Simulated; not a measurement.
# BPd3Pr, a composed functional: a self-consistent calculation at fixed positions

Program: an electronic-structure code (development build), plane waves with its own PAW datasets. The cell is a known structure type with other elements put in, at an estimated volume. It was generated, and needn't be a real material.

## Input

Lengths are in Å, energies in eV and positions fractional. Keys for the starting density, mixing and convergence are left out.

```yaml
crystal:
  lattice:
    - [4.19780801, 0.0, 0.0]
    - [0.0, 4.19780801, 0.0]
    - [0.0, 0.0, 4.19780801]
  atoms:
    - { symbol: B, position: [0.5, 0.5, 0.5] }
    - { symbol: Pd, position: [0.0, 0.5, 0.5] }
    - { symbol: Pd, position: [0.5, 0.0, 0.5] }
    - { symbol: Pd, position: [0.5, 0.5, 0.0] }
    - { symbol: Pr, position: [0.0, 0.0, 0.0] }
kpoints:
  mp_grid: { grid: [4, 4, 4], shift: [0.0, 0.0, 0.0] }
magnetization:
  spin_polarized: false
scf:
  occupations: { method: fermi_dirac }
  lower_state_search: "off"
hamiltonian:
  pseudopotentials: { kind: paw }
  xc:
    exchange: { pbe: { weight: 1.0, kappa: 0.808, mu: 0.2617 } }
    correlation: lyp
basis:
  ecutwfc: 420
```

## Result

- Free energy: -28133.9107 eV per cell, -5626.7821 eV per atom (its zero depends on the PAW datasets)
- Energy extrapolated to zero smearing: -28133.6954 eV per cell
- Valence electrons: 70
- k-points at the start of the run: 10
- Spin: not polarised

Electrons near each atom are the smooth valence density's integral over a sphere (radii in Å: B 1.15, Pd 1.40, Pr 1.40). The spheres may overlap, only waves up to 11 Å⁻¹ are summed, and the values aren't ionic charges.

| Atom | Electrons |
|---|---|
| B 1 | 3.35 |
| Pd 2 | 17.67 |
| Pd 3 | 17.67 |
| Pd 4 | 17.67 |
| Pr 5 | 10.61 |

Long-wave Fourier components of the smooth valence density, as its integral over the cell times exp(-iG·r), in electrons:

| h k l | d, Å | Re | Im |
|---|---|---|---|
| 0 0 1 | 4.198 | -8.14 | 0.00 |
| 0 1 0 | 4.198 | -8.14 | 0.00 |
| 1 0 0 | 4.198 | -8.14 | 0.00 |
| 0 1 1 | 2.968 | -4.69 | 0.00 |
| 0 1 -1 | 2.968 | -4.69 | 0.00 |
| 1 0 1 | 2.968 | -4.69 | 0.00 |
| 1 0 -1 | 2.968 | -4.69 | 0.00 |
| 1 1 0 | 2.968 | -4.69 | 0.00 |
| 1 -1 0 | 2.968 | -4.69 | 0.00 |
| 1 1 1 | 2.424 | 31.5 | 0.00 |
| 1 1 -1 | 2.424 | 31.5 | 0.00 |
| 1 -1 1 | 2.424 | 31.5 | 0.00 |
| 1 -1 -1 | 2.424 | 31.5 | 0.00 |
| 0 0 2 | 2.099 | 27.2 | 0.00 |

This state isn't known to be the ground state.
